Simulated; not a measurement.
# Sn8AuRuLi2, a composed functional: a self-consistent calculation at fixed positions

Program: an electronic-structure code (development build), plane waves with its own PAW datasets. The cell is a crystal's, with a point defect. It was generated, and needn't be a real material.

## Input

Lengths are in Å, energies in eV and positions fractional. Keys for the starting density, mixing and convergence are left out.

```yaml
crystal:
  lattice:
    - [-0.009309, 6.555646, -0.017814]
    - [6.557427, -0.009309, 0.006086]
    - [3.26893, 3.288184, -5.522988]
  atoms:
    - { symbol: Sn, position: [0.695318, 0.525854, 0.273924] }
    - { symbol: Sn, position: [0.522981, 0.015682, 0.281188] }
    - { symbol: Sn, position: [0.028154, 0.205632, 0.262368] }
    - { symbol: Sn, position: [0.199211, 0.701978, 0.275558] }
    - { symbol: Sn, position: [0.794549, 0.296348, 0.727655] }
    - { symbol: Sn, position: [0.976738, 0.797272, 0.729409] }
    - { symbol: Sn, position: [0.475535, 0.975789, 0.727451] }
    - { symbol: Sn, position: [0.294047, 0.478664, 0.736308] }
    - { symbol: Au, position: [0.262879, 0.247425, 0.491998] }
    - { symbol: Ru, position: [0.755998, 0.746616, 0.497494] }
    - { symbol: Li, position: [0.988822, 0.986285, 0.02412] }
    - { symbol: Li, position: [0.498649, 0.522113, 0.996764] }
kpoints:
  mp_grid: { grid: [3, 3, 3], shift: [0.5, 0.0, 0.5] }
magnetization:
  spin_polarized: false
scf:
  occupations: { method: fermi_dirac }
  lower_state_search: "off"
hamiltonian:
  pseudopotentials: { kind: paw }
  xc: { exchange: { b88: 0.88, slater: 0.12 }, correlation: vwn5 }
basis:
  ecutwfc: 420
```

## Result

- Free energy: -68169.9379 eV per cell, -5680.8282 eV per atom (its zero depends on the PAW datasets)
- Energy extrapolated to zero smearing: -68169.8637 eV per cell
- Valence electrons: 153
- k-points at the start of the run: 14
- Spin: not polarised

Electrons near each atom are the smooth valence density's integral over a sphere (radii in Å: Sn 1.40, Au 1.40, Ru 1.40, Li 1.40). The spheres may overlap, only waves up to 11 Å⁻¹ are summed, and the values aren't ionic charges.

| Atom | Electrons |
|---|---|
| Sn 1 | 12.43 |
| Sn 2 | 12.42 |
| Sn 3 | 12.39 |
| Sn 4 | 12.41 |
| Sn 5 | 12.37 |
| Sn 6 | 12.39 |
| Sn 7 | 12.41 |
| Sn 8 | 12.40 |
| Au 9 | 18.20 |
| Ru 10 | 15.35 |
| Li 11 | 2.94 |
| Li 12 | 2.93 |

Long-wave Fourier components of the smooth valence density, as its integral over the cell times exp(-iG·r), in electrons:

| h k l | d, Å | Re | Im |
|---|---|---|---|
| 1 0 1 | 5.649 | 1.20 | 1.85 |
| 0 1 0 | 5.642 | -0.14 | -1.13 |
| 0 1 1 | 5.633 | -1.04 | 1.88 |
| 1 0 0 | 5.622 | -1.09 | -2.90 |
| 0 0 1 | 5.517 | -37.5 | -1.20 |
| 1 -1 0 | 4.643 | 8.39 | -1.37 |
| 1 1 1 | 4.630 | 8.14 | -0.05 |
| 1 -1 1 | 3.561 | -15.9 | 0.99 |
| 1 1 2 | 3.551 | -20.1 | -1.60 |
| 1 -1 -1 | 3.543 | -16.7 | 5.24 |
| 1 1 0 | 3.542 | -17.6 | 0.93 |
| 0 2 1 | 3.279 | -2.71 | 1.36 |
| 2 0 1 | 3.278 | -4.20 | -2.32 |
| 1 0 2 | 3.215 | 0.70 | -4.01 |

This state isn't known to be the ground state.
